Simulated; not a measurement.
# Na2, PBE: a self-consistent calculation at fixed positions

Program: an electronic-structure code (development build), plane waves with its own PAW datasets. The cell is a known structure type with other elements put in, then strained and with its atoms displaced. It was generated, and needn't be a real material.

## Input

Lengths are in Å, energies in eV and positions fractional. Keys for the starting density, mixing and convergence are left out.

```yaml
crystal:
  lattice:
    - [1.664155, 2.969415, -0.022785]
    - [-1.772428, 3.031927, 0.011843]
    - [-0.054406, -0.009926, 5.473853]
  atoms:
    - { symbol: Na, position: [0.317182, 0.36361, 0.228911] }
    - { symbol: Na, position: [0.64314, 0.671506, 0.755321] }
kpoints:
  mp_grid: { grid: [6, 6, 4], shift: [0.0, 0.5, 0.0] }
magnetization:
  spin_polarized: false
scf:
  occupations: { method: fermi_dirac }
  lower_state_search: "off"
hamiltonian:
  pseudopotentials: { kind: paw }
  xc: pbe
basis:
  ecutwfc: 420
```

## Result

- Free energy: -2972.6726 eV per cell, -1486.3363 eV per atom (its zero depends on the PAW datasets)
- Energy extrapolated to zero smearing: -2972.6592 eV per cell
- Valence electrons: 18
- k-points at the start of the run: 72
- Spin: not polarised

Electrons near each atom are the smooth valence density's integral over a sphere (radii in Å: Na 1.40). The spheres may overlap, only waves up to 11 Å⁻¹ are summed, and the values aren't ionic charges.

| Atom | Electrons |
|---|---|
| Na 1 | 8.30 |
| Na 2 | 8.30 |

Long-wave Fourier components of the smooth valence density, as its integral over the cell times exp(-iG·r), in electrons:

| h k l | d, Å | Re | Im |
|---|---|---|---|
| 0 0 1 | 5.473 | 1.32 | 0.07 |
| 0 1 0 | 3.028 | -7.48 | 0.83 |
| 1 1 0 | 2.999 | -5.39 | -0.08 |
| 1 0 0 | 2.935 | -6.76 | -0.85 |
| 0 0 2 | 2.736 | -12.5 | -1.24 |
| 0 1 1 | 2.667 | -10.9 | 0.67 |
| 1 1 -1 | 2.635 | -11.8 | 0.42 |
| 0 1 -1 | 2.632 | 9.57 | -1.54 |
| 1 1 1 | 2.626 | 10.9 | 0.70 |
| 1 0 -1 | 2.607 | 10.1 | 0.76 |
| 1 0 1 | 2.566 | -10.9 | -1.92 |
| 0 1 2 | 2.046 | 4.60 | -0.05 |
| 1 1 -2 | 2.026 | 2.71 | -0.23 |
| 1 0 -2 | 2.021 | 7.03 | 0.18 |

This state isn't known to be the ground state.
